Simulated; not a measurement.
# Si2Cr2Gd, r2SCAN +U: a self-consistent calculation at fixed positions

Program: an electronic-structure code (development build), plane waves with its own PAW datasets. The cell is a known structure type with other elements put in, at an estimated volume. It was generated, and needn't be a real material.

## Input

Lengths are in Å, energies in eV and positions fractional. Keys for the starting density, mixing and convergence are left out.

```yaml
crystal:
  lattice:
    - [0.0, 3.99426363, 0.0]
    - [3.99426363, 0.0, 0.0]
    - [1.99713131, 1.99713131, -5.34630606]
  atoms:
    - { symbol: Si, position: [0.378, 0.378, 0.244] }
    - { symbol: Si, position: [0.622, 0.622, 0.756] }
    - { symbol: Cr, position: [0.75, 0.25, 0.5], spin: 3.0 }
    - { symbol: Cr, position: [0.25, 0.75, 0.5], spin: -3.0 }
    - { symbol: Gd, position: [0.0, 0.0, 0.0], spin: 7.0 }
kpoints:
  mp_grid: { grid: [5, 5, 4], shift: [0.0, 0.0, 0.0] }
magnetization:
  spin_polarized: true
scf:
  occupations: { method: fermi_dirac }
hamiltonian:
  pseudopotentials: { kind: paw }
  xc: r2scan
  hubbard:
    projectors: all-electron-ortho-atomic
    sites:
      - { species: Cr, l: d, u_eff: 5.64 }
      - { species: Gd, l: f, u_eff: 5.66 }
basis:
  ecutwfc: 500
```

## Result

- Free energy: -17386.7533 eV per cell, -3477.3507 eV per atom (its zero depends on the PAW datasets)
- Energy extrapolated to zero smearing: -17386.7352 eV per cell
- Valence electrons: 54
- k-points at the start of the run: 33
- Spin: collinear
- Total spin moment of the cell: about 7.1 μB

Electrons near each atom are the smooth valence density's integral over a sphere (radii in Å: Si 1.40, Cr 1.40, Gd 1.40). The spheres may overlap, only waves up to 11 Å⁻¹ are summed, and the values aren't ionic charges. The spin moments are the program's own, from other spheres that don't overlap.

| Atom | Electrons | Spin moment, μB |
|---|---|---|
| Si 1 | 3.68 | -0.04 |
| Si 2 | 3.68 | -0.04 |
| Cr 3 | 13.58 | 3.65 |
| Cr 4 | 13.58 | -3.69 |
| Gd 5 | 15.69 | 7.13 |

Long-wave Fourier components of the smooth valence density, as its integral over the cell times exp(-iG·r), in electrons:

| h k l | d, Å | Re | Im |
|---|---|---|---|
| 0 0 1 | 5.346 | -9.43 | 0.00 |
| 0 1 0 | 3.742 | 9.63 | 0.00 |
| 0 1 1 | 3.742 | 9.63 | 0.00 |
| 1 0 0 | 3.742 | 9.63 | 0.00 |
| 1 0 1 | 3.742 | 9.63 | 0.00 |
| 1 1 1 | 2.824 | -6.60 | 0.00 |
| 1 -1 0 | 2.824 | -6.60 | 0.00 |
| 0 0 2 | 2.673 | 25.2 | 0.00 |
| 0 1 -1 | 2.659 | 10.2 | 0.00 |
| 1 0 -1 | 2.659 | 10.2 | 0.00 |
| 0 1 2 | 2.659 | 10.2 | 0.00 |
| 1 0 2 | 2.659 | 10.2 | 0.00 |
| 1 1 0 | 2.497 | 25.1 | 0.00 |
| 1 1 2 | 2.497 | 25.1 | 0.00 |

This state isn't known to be the ground state.
